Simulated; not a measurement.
# Au10Mn4, BLYP: a self-consistent calculation at fixed positions

Program: an electronic-structure code (development build), plane waves with its own PAW datasets. The cell is a slab in vacuum. It was generated, and needn't be a real material.

## Input

Lengths are in Å, energies in eV and positions fractional. Keys for the starting density, mixing and convergence are left out.

```yaml
crystal:
  lattice:
    - [9.419219, 0.0, 0.0]
    - [-0.884892, -6.569722, 0.0]
    - [0.0, 0.0, 16.516774]
  atoms:
    - { symbol: Au, position: [0.42019, 0.267236, 0.177893] }
    - { symbol: Au, position: [0.922542, 0.27248, 0.059452] }
    - { symbol: Mn, position: [0.495944, 0.996288, 0.06063] }
    - { symbol: Au, position: [0.572612, 0.713881, 0.180608] }
    - { symbol: Au, position: [0.187874, 0.140734, 0.061774] }
    - { symbol: Mn, position: [0.011915, 0.009416, 0.180175] }
    - { symbol: Au, position: [0.287423, 0.851814, 0.194633] }
    - { symbol: Au, position: [0.080417, 0.699651, 0.056827] }
    - { symbol: Au, position: [0.698959, 0.144884, 0.184336] }
    - { symbol: Mn, position: [0.650712, 0.424816, 0.062388] }
    - { symbol: Mn, position: [0.133915, 0.413711, 0.180132] }
    - { symbol: Au, position: [0.348132, 0.589324, 0.054851] }
    - { symbol: Au, position: [0.858201, 0.582329, 0.182811] }
    - { symbol: Au, position: [0.794965, 0.861338, 0.05591] }
kpoints:
  mp_grid: { grid: [2, 3, 1], shift: [0.5, 0.5, 0.0] }
magnetization:
  spin_polarized: false
scf:
  occupations: { method: fermi_dirac }
  lower_state_search: "off"
hamiltonian:
  pseudopotentials: { kind: paw }
  xc: blyp
basis:
  ecutwfc: 420
```

## Result

- Free energy: -147370.6661 eV per cell, -10526.4762 eV per atom (its zero depends on the PAW datasets)
- Energy extrapolated to zero smearing: -147370.0019 eV per cell
- Valence electrons: 250
- k-points at the start of the run: 3
- Spin: not polarised

Electrons near each atom are the smooth valence density's integral over a sphere (radii in Å: Au 1.40, Mn 1.40). The spheres may overlap, only waves up to 11 Å⁻¹ are summed, and the values aren't ionic charges.

| Atom | Electrons |
|---|---|
| Au 1 | 17.70 |
| Au 2 | 17.74 |
| Mn 3 | 13.88 |
| Au 4 | 17.68 |
| Au 5 | 17.75 |
| Mn 6 | 13.96 |
| Au 7 | 17.68 |
| Au 8 | 17.70 |
| Au 9 | 17.69 |
| Mn 10 | 13.89 |
| Mn 11 | 13.94 |
| Au 12 | 17.70 |
| Au 13 | 17.69 |
| Au 14 | 17.69 |

Long-wave Fourier components of the smooth valence density, as its integral over the cell times exp(-iG·r), in electrons:

| h k l | d, Å | Re | Im |
|---|---|---|---|
| 0 0 1 | 16.517 | 165 | -156 |
| 1 0 0 | 9.335 | 3.77 | -1.98 |
| 0 0 2 | 8.258 | 8.66 | -165 |
| 1 0 1 | 8.127 | 6.83 | 0.80 |
| 1 0 -1 | 8.127 | 7.30 | -4.23 |
| 0 1 0 | 6.570 | 3.20 | 2.83 |
| 1 0 2 | 6.185 | 11.5 | -3.67 |
| 1 0 -2 | 6.185 | 11.3 | -0.10 |
| 0 1 1 | 6.104 | 1.60 | -1.38 |
| 0 1 -1 | 6.104 | 0.25 | 4.43 |
| 1 -1 0 | 5.746 | -4.02 | 2.15 |
| 0 0 3 | 5.506 | -54.1 | -63.7 |
| 1 -1 1 | 5.427 | -3.47 | 8.99 |
| 1 -1 -1 | 5.427 | 2.39 | 1.65 |

This state isn't known to be the ground state.
